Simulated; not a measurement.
# Se2Au3CsNi, PBEsol: a self-consistent calculation at fixed positions

Program: an electronic-structure code (development build), plane waves with its own PAW datasets. The cell is a crystal's, with a point defect. It was generated, and needn't be a real material.

## Input

Lengths are in Å, energies in eV and positions fractional. Keys for the starting density, mixing and convergence are left out.

```yaml
crystal:
  lattice:
    - [6.446611, -0.243721, 0.088604]
    - [-3.434374, 5.778203, -0.065533]
    - [0.073425, -0.020315, 5.383516]
  atoms:
    - { symbol: Se, position: [0.642054, 0.3325, 0.327942] }
    - { symbol: Se, position: [0.331616, 0.676423, 0.659541] }
    - { symbol: Au, position: [0.503695, 0.99721, 0.00792] }
    - { symbol: Au, position: [0.990147, 0.504756, 0.995264] }
    - { symbol: Au, position: [0.499629, 0.494729, 0.965885] }
    - { symbol: Cs, position: [0.009832, 0.001973, 0.495152] }
    - { symbol: Ni, position: [0.58597, 0.174276, 0.651933] }
kpoints:
  mp_grid: { grid: [4, 3, 4], shift: [0.5, 0.0, 0.5] }
magnetization:
  spin_polarized: false
scf:
  occupations: { method: fermi_dirac }
  lower_state_search: "off"
hamiltonian:
  pseudopotentials: { kind: paw }
  xc: pbesol
basis:
  ecutwfc: 420
```

## Result

- Free energy: -61259.6761 eV per cell, -8751.3823 eV per atom (its zero depends on the PAW datasets)
- Energy extrapolated to zero smearing: -61259.6613 eV per cell
- Valence electrons: 116
- k-points at the start of the run: 24
- Spin: not polarised

Electrons near each atom are the smooth valence density's integral over a sphere (radii in Å: Se 1.40, Au 1.40, Cs 1.40, Ni 1.38). The spheres may overlap, only waves up to 11 Å⁻¹ are summed, and the values aren't ionic charges.

| Atom | Electrons |
|---|---|
| Se 1 | 15.46 |
| Se 2 | 14.92 |
| Au 3 | 17.95 |
| Au 4 | 17.76 |
| Au 5 | 17.69 |
| Cs 6 | 6.68 |
| Ni 7 | 18.25 |

Long-wave Fourier components of the smooth valence density, as its integral over the cell times exp(-iG·r), in electrons:

| h k l | d, Å | Re | Im |
|---|---|---|---|
| 1 -1 0 | 5.777 | -37.3 | -11.9 |
| 0 1 0 | 5.644 | -15.9 | -14.2 |
| 1 0 0 | 5.416 | -39.8 | 8.08 |
| 0 0 1 | 5.382 | 18.5 | 15.8 |
| 1 -1 1 | 3.993 | -18.1 | -5.64 |
| 0 1 -1 | 3.907 | -8.56 | 4.98 |
| 1 -1 -1 | 3.885 | 6.80 | 12.8 |
| 0 1 1 | 3.883 | -24.2 | 9.30 |
| 1 0 1 | 3.856 | 7.56 | -12.6 |
| 1 0 -1 | 3.780 | -14.7 | 8.97 |
| 1 -2 0 | 3.359 | 14.8 | -8.15 |
| 2 -1 0 | 3.216 | 27.0 | 1.81 |
| 1 1 0 | 3.147 | 14.1 | 15.0 |
| 2 -2 0 | 2.889 | 30.7 | 9.59 |

This state isn't known to be the ground state.
